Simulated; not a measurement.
# AgNMn3, PBE: a self-consistent calculation at fixed positions

Program: an electronic-structure code (development build), plane waves with its own PAW datasets. The cell matches entry 1509463 of the Crystallography Open Database, at 0.985 times its volume per atom.

## Input

Lengths are in Å, energies in eV and positions fractional. Keys for the starting density, mixing and convergence are left out.

```yaml
crystal:
  lattice:
    - [3.999228, 0.0, 0.0]
    - [0.0, 3.999228, 0.0]
    - [0.0, 0.0, 3.999228]
  atoms:
    - { symbol: Ag, position: [0.0, 0.0, 0.0] }
    - { symbol: "N", position: [0.5, 0.5, 0.5] }
    - { symbol: Mn, position: [0.0, 0.5, 0.5] }
    - { symbol: Mn, position: [0.5, 0.0, 0.5] }
    - { symbol: Mn, position: [0.5, 0.5, 0.0] }
kpoints:
  mp_grid: { grid: [5, 5, 5], shift: [0.5, 0.5, 0.5] }
magnetization:
  spin_polarized: false
scf:
  occupations: { method: fermi_dirac }
  lower_state_search: "off"
hamiltonian:
  pseudopotentials: { kind: paw }
  xc: pbe
basis:
  ecutwfc: 420
```

## Result

- Free energy: -19669.7987 eV per cell, -3933.9597 eV per atom (its zero depends on the PAW datasets)
- Energy extrapolated to zero smearing: -19669.6397 eV per cell
- Valence electrons: 69
- k-points at the start of the run: 10
- Spin: not polarised

Electrons near each atom are the smooth valence density's integral over a sphere (radii in Å: Ag 1.40, N 1.02, Mn 1.40). The spheres may overlap, only waves up to 11 Å⁻¹ are summed, and the values aren't ionic charges.

| Atom | Electrons |
|---|---|
| Ag 1 | 18.19 |
| N 2 | 5.03 |
| Mn 3 | 14.69 |
| Mn 4 | 14.69 |
| Mn 5 | 14.69 |

Long-wave Fourier components of the smooth valence density, as its integral over the cell times exp(-iG·r), in electrons:

| h k l | d, Å | Re | Im |
|---|---|---|---|
| 0 0 1 | 3.999 | -1.00 | 0.00 |
| 0 1 0 | 3.999 | -1.00 | 0.00 |
| 1 0 0 | 3.999 | -1.00 | 0.00 |
| 0 1 1 | 2.828 | 5.18 | 0.00 |
| 0 1 -1 | 2.828 | 5.18 | 0.00 |
| 1 0 1 | 2.828 | 5.18 | 0.00 |
| 1 0 -1 | 2.828 | 5.18 | 0.00 |
| 1 1 0 | 2.828 | 5.18 | 0.00 |
| 1 -1 0 | 2.828 | 5.18 | 0.00 |
| 1 1 1 | 2.309 | 33.0 | 0.00 |
| 1 1 -1 | 2.309 | 33.0 | 0.00 |
| 1 -1 1 | 2.309 | 33.0 | 0.00 |
| 1 -1 -1 | 2.309 | 33.0 | 0.00 |
| 0 0 2 | 2.000 | 32.8 | 0.00 |

This state isn't known to be the ground state.
